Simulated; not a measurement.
# ZnCr4S8, r2SCAN: a self-consistent calculation at fixed positions

Program: an electronic-structure code (development build), plane waves with its own PAW datasets. The cell is a crystal's, with a point defect. It was generated, and needn't be a real material.

## Input

Lengths are in Å, energies in eV and positions fractional. Keys for the starting density, mixing and convergence are left out.

```yaml
crystal:
  lattice:
    - [0.042294, 4.956578, 4.811076]
    - [5.084216, 0.019129, 4.834241]
    - [5.044836, 4.940363, 0.058509]
  atoms:
    - { symbol: Zn, position: [0.87074, 0.863587, 0.900429] }
    - { symbol: Cr, position: [0.512498, 0.474101, 0.487569] }
    - { symbol: Cr, position: [0.00059, 0.503927, 0.48402] }
    - { symbol: Cr, position: [0.496624, 0.503067, 0.005782] }
    - { symbol: Cr, position: [0.522541, 0.986083, 0.470876] }
    - { symbol: S, position: [0.243369, 0.267624, 0.268157] }
    - { symbol: S, position: [0.280758, 0.731327, 0.753422] }
    - { symbol: S, position: [0.24521, 0.278514, 0.713401] }
    - { symbol: S, position: [0.736797, 0.274371, 0.726156] }
    - { symbol: S, position: [0.69537, 0.251684, 0.284239] }
    - { symbol: S, position: [0.741895, 0.748903, 0.743176] }
    - { symbol: S, position: [0.255418, 0.71599, 0.26832] }
    - { symbol: S, position: [0.723456, 0.726096, 0.305963] }
kpoints:
  mp_grid: { grid: [3, 3, 3], shift: [0.0, 0.0, 0.0] }
magnetization:
  spin_polarized: false
scf:
  occupations: { method: gaussian, width: 0.0703 }
  lower_state_search: "off"
hamiltonian:
  pseudopotentials: { kind: paw }
  xc: r2scan
basis:
  ecutwfc: 500
```

## Result

- Free energy: -24107.2450 eV per cell, -1854.4035 eV per atom (its zero depends on the PAW datasets)
- Energy extrapolated to zero smearing: -24107.2218 eV per cell
- Valence electrons: 116
- k-points at the start of the run: 14
- Spin: not polarised

Electrons near each atom are the smooth valence density's integral over a sphere (radii in Å: Zn 1.40, Cr 1.40, S 1.32). The spheres may overlap, only waves up to 11 Å⁻¹ are summed, and the values aren't ionic charges.

| Atom | Electrons |
|---|---|
| Zn 1 | 11.48 |
| Cr 2 | 13.90 |
| Cr 3 | 13.74 |
| Cr 4 | 13.50 |
| Cr 5 | 13.74 |
| S 6 | 5.38 |
| S 7 | 5.44 |
| S 8 | 5.34 |
| S 9 | 5.47 |
| S 10 | 5.58 |
| S 11 | 5.43 |
| S 12 | 5.40 |
| S 13 | 5.71 |

Long-wave Fourier components of the smooth valence density, as its integral over the cell times exp(-iG·r), in electrons:

| h k l | d, Å | Re | Im |
|---|---|---|---|
| 1 1 1 | 5.730 | 20.3 | 7.88 |
| 0 1 0 | 5.700 | -21.9 | 7.53 |
| 1 0 0 | 5.665 | -20.7 | 9.63 |
| 0 0 1 | 5.639 | -21.2 | 1.64 |
| 0 1 1 | 5.043 | 1.14 | 12.5 |
| 1 0 1 | 4.939 | 1.21 | 9.10 |
| 1 1 0 | 4.793 | -1.07 | 12.9 |
| 1 1 2 | 3.529 | -9.00 | -1.83 |
| 1 -1 0 | 3.528 | 9.49 | 0.99 |
| 1 2 1 | 3.503 | -10.1 | 5.06 |
| 2 1 1 | 3.452 | -9.48 | 1.25 |
| 1 0 -1 | 3.446 | 9.27 | -4.25 |
| 0 1 -1 | 3.427 | 9.53 | 3.13 |
| 1 2 2 | 3.037 | -24.1 | -9.91 |

This state isn't known to be the ground state.
